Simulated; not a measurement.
# Nd4S8Cu4, PBE: a self-consistent calculation at fixed positions

Program: an electronic-structure code (development build), plane waves with its own PAW datasets. The cell is strained, with displaced atoms. It was generated, and needn't be a real material.

## Input

Lengths are in Å, energies in eV and positions fractional. Keys for the starting density, mixing and convergence are left out.

```yaml
crystal:
  lattice:
    - [6.735718, 0.061675, 0.082203]
    - [0.067877, 7.284362, 0.095736]
    - [-0.962085, 0.080496, 6.773383]
  atoms:
    - { symbol: Nd, position: [0.820349, 0.058259, 0.199368] }
    - { symbol: Nd, position: [0.19131, 0.551298, 0.299456] }
    - { symbol: Nd, position: [0.188051, 0.954093, 0.780532] }
    - { symbol: Nd, position: [0.805536, 0.453636, 0.703651] }
    - { symbol: S, position: [0.411482, 0.618071, 0.706931] }
    - { symbol: S, position: [0.588221, 0.116603, 0.782256] }
    - { symbol: S, position: [0.580657, 0.373085, 0.28523] }
    - { symbol: S, position: [0.413072, 0.883287, 0.213573] }
    - { symbol: Cu, position: [0.405082, 0.163479, 0.425378] }
    - { symbol: Cu, position: [0.594584, 0.661375, 0.067091] }
    - { symbol: Cu, position: [0.577928, 0.852275, 0.576162] }
    - { symbol: Cu, position: [0.420442, 0.347591, 0.945699] }
    - { symbol: S, position: [0.079809, 0.225974, 0.510152] }
    - { symbol: S, position: [0.925635, 0.721212, 0.002263] }
    - { symbol: S, position: [0.916036, 0.771088, 0.504873] }
    - { symbol: S, position: [0.089438, 0.282202, 0.980573] }
kpoints:
  mp_grid: { grid: [3, 3, 3], shift: [0.0, 0.5, 0.5] }
magnetization:
  spin_polarized: false
scf:
  occupations: { method: fermi_dirac }
  lower_state_search: "off"
hamiltonian:
  pseudopotentials: { kind: paw }
  xc: pbe
basis:
  ecutwfc: 420
```

## Result

- Free energy: -63056.1297 eV per cell, -3941.0081 eV per atom (its zero depends on the PAW datasets)
- Energy extrapolated to zero smearing: -63054.8317 eV per cell
- Valence electrons: 180
- k-points at the start of the run: 14
- Spin: not polarised

Electrons near each atom are the smooth valence density's integral over a sphere (radii in Å: Nd 1.40, S 1.32, Cu 1.40). The spheres may overlap, only waves up to 11 Å⁻¹ are summed, and the values aren't ionic charges.

| Atom | Electrons |
|---|---|
| Nd 1 | 11.43 |
| Nd 2 | 11.46 |
| Nd 3 | 11.49 |
| Nd 4 | 11.48 |
| S 5 | 5.38 |
| S 6 | 5.37 |
| S 7 | 5.43 |
| S 8 | 5.34 |
| Cu 9 | 18.59 |
| Cu 10 | 18.46 |
| Cu 11 | 18.55 |
| Cu 12 | 18.53 |
| S 13 | 5.43 |
| S 14 | 5.39 |
| S 15 | 5.39 |
| S 16 | 5.41 |

Long-wave Fourier components of the smooth valence density, as its integral over the cell times exp(-iG·r), in electrons:

| h k l | d, Å | Re | Im |
|---|---|---|---|
| 0 1 0 | 7.282 | -0.20 | -1.11 |
| 0 0 1 | 6.783 | -0.02 | 0.29 |
| 1 0 0 | 6.679 | -43.1 | -0.86 |
| 1 0 -1 | 5.099 | 0.55 | 2.66 |
| 0 1 1 | 5.029 | -25.9 | 1.62 |
| 1 1 0 | 4.976 | -20.0 | -0.37 |
| 0 1 -1 | 4.900 | -21.6 | -1.14 |
| 1 -1 0 | 4.869 | 20.4 | -1.11 |
| 1 0 1 | 4.479 | -2.20 | 3.83 |
| 1 -1 -1 | 4.183 | 13.3 | 2.09 |
| 1 1 -1 | 4.171 | 7.14 | 1.47 |
| 1 1 1 | 3.871 | 43.6 | 0.80 |
| 1 -1 1 | 3.762 | 40.3 | -1.60 |
| 0 2 0 | 3.641 | -10.4 | 0.45 |

This state isn't known to be the ground state.
